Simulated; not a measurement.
# Al2Si2Na2, PBE: a self-consistent calculation at fixed positions

Program: an electronic-structure code (development build), plane waves with its own PAW datasets. The cell is strained, with displaced atoms. It was generated, and needn't be a real material.

## Input

Lengths are in Å, energies in eV and positions fractional. Keys for the starting density, mixing and convergence are left out.

```yaml
crystal:
  lattice:
    - [4.09853, 0.030451, 0.033228]
    - [0.030451, 4.209084, 0.146706]
    - [0.059297, 0.2618, 7.476414]
  atoms:
    - { symbol: Al, position: [0.742292, 0.250762, 0.991988] }
    - { symbol: Al, position: [0.268137, 0.770127, 0.978579] }
    - { symbol: Si, position: [0.189382, 0.273394, 0.210944] }
    - { symbol: Si, position: [0.753881, 0.75742, 0.750305] }
    - { symbol: Na, position: [0.212808, 0.212224, 0.630086] }
    - { symbol: Na, position: [0.72359, 0.77496, 0.376242] }
kpoints:
  mp_grid: { grid: [5, 4, 3], shift: [0.5, 0.0, 0.0] }
magnetization:
  spin_polarized: false
scf:
  occupations: { method: fermi_dirac }
  lower_state_search: "off"
hamiltonian:
  pseudopotentials: { kind: paw }
  xc: pbe
basis:
  ecutwfc: 420
```

## Result

- Free energy: -5319.4706 eV per cell, -886.5784 eV per atom (its zero depends on the PAW datasets)
- Energy extrapolated to zero smearing: -5319.4583 eV per cell
- Valence electrons: 32
- k-points at the start of the run: 31
- Spin: not polarised

Electrons near each atom are the smooth valence density's integral over a sphere (radii in Å: Al 1.40, Si 1.40, Na 1.40). The spheres may overlap, only waves up to 11 Å⁻¹ are summed, and the values aren't ionic charges.

| Atom | Electrons |
|---|---|
| Al 1 | 2.04 |
| Al 2 | 2.02 |
| Si 3 | 3.20 |
| Si 4 | 3.21 |
| Na 5 | 8.32 |
| Na 6 | 8.29 |

Long-wave Fourier components of the smooth valence density, as the integral over the cell of the density times exp(-iG·r), in electrons:

| h k l | d, Å | Re | Im |
|---|---|---|---|
| 0 0 1 | 7.462 | -6.26 | 0.77 |
| 0 1 0 | 4.201 | 2.89 | 0.13 |
| 1 0 0 | 4.098 | 1.15 | 0.26 |
| 0 1 1 | 3.775 | 4.38 | 0.08 |
| 0 0 2 | 3.731 | -1.88 | -0.49 |
| 1 0 1 | 3.615 | 6.51 | 0.79 |
| 1 0 -1 | 3.569 | -7.09 | -2.07 |
| 0 1 -1 | 3.557 | -8.50 | -1.47 |
| 1 1 0 | 2.954 | -13.7 | -3.33 |
| 1 -1 0 | 2.913 | 13.8 | 2.57 |
| 0 1 2 | 2.891 | -13.3 | -0.07 |
| 1 1 1 | 2.805 | 10.9 | 2.27 |
| 1 0 2 | 2.780 | -13.3 | -2.38 |
| 1 -1 -1 | 2.749 | -11.0 | -1.83 |

This state isn't known to be the ground state.
